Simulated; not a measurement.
# Rh2As4, PBE: a self-consistent calculation at fixed positions

Program: an electronic-structure code (development build), plane waves with its own PAW datasets. The cell is a known structure type with other elements put in, at an estimated volume. It was generated, and needn't be a real material.

## Input

Lengths are in Å, energies in eV and positions fractional. Keys for the starting density, mixing and convergence are left out.

```yaml
crystal:
  lattice:
    - [4.894474, 0.0, 0.0]
    - [0.0, 5.960865, 0.0]
    - [0.0, 0.0, 3.6455]
  atoms:
    - { symbol: Rh, position: [0.0, 0.0, 0.0] }
    - { symbol: Rh, position: [0.5, 0.5, 0.5] }
    - { symbol: As, position: [0.2017, 0.3691, 0.0] }
    - { symbol: As, position: [0.7983, 0.6309, 0.0] }
    - { symbol: As, position: [0.7017, 0.1309, 0.5] }
    - { symbol: As, position: [0.2983, 0.8691, 0.5] }
kpoints:
  mp_grid: { grid: [4, 3, 5], shift: [0.5, 0.5, 0.5] }
magnetization:
  spin_polarized: false
scf:
  occupations: { method: fermi_dirac }
  lower_state_search: "off"
hamiltonian:
  pseudopotentials: { kind: paw }
  xc: pbe
basis:
  ecutwfc: 420
```

## Result

- Free energy: -32232.7720 eV per cell, -5372.1287 eV per atom (its zero depends on the PAW datasets)
- Energy extrapolated to zero smearing: -32232.7205 eV per cell
- Valence electrons: 94
- k-points at the start of the run: 12
- Spin: not polarised

Electrons near each atom are the smooth valence density's integral over a sphere (radii in Å: Rh 1.40, As 1.40). The spheres may overlap, only waves up to 11 Å⁻¹ are summed, and the values aren't ionic charges.

| Atom | Electrons |
|---|---|
| Rh 1 | 16.64 |
| Rh 2 | 16.64 |
| As 3 | 14.22 |
| As 4 | 14.22 |
| As 5 | 14.22 |
| As 6 | 14.22 |

Long-wave Fourier components of the smooth valence density, as the integral over the cell of the density times exp(-iG·r), in electrons:

| h k l | d, Å | Re | Im |
|---|---|---|---|
| 1 1 0 | 3.783 | 15.8 | 0.00 |
| 1 -1 0 | 3.783 | 15.8 | 0.00 |
| 0 1 1 | 3.110 | -5.80 | 0.00 |
| 0 1 -1 | 3.110 | -5.80 | 0.00 |
| 0 2 0 | 2.980 | 18.4 | 0.00 |
| 1 0 1 | 2.924 | 32.8 | 0.00 |
| 1 0 -1 | 2.924 | 32.8 | 0.00 |
| 1 1 1 | 2.625 | -25.4 | 0.00 |
| 1 1 -1 | 2.625 | -25.4 | 0.00 |
| 1 -1 1 | 2.625 | 25.4 | 0.00 |
| 1 -1 -1 | 2.625 | 25.4 | 0.00 |
| 1 2 0 | 2.546 | 33.8 | 0.00 |
| 1 -2 0 | 2.546 | -33.8 | 0.00 |
| 2 0 0 | 2.447 | -10.9 | 0.00 |

This state isn't known to be the ground state.
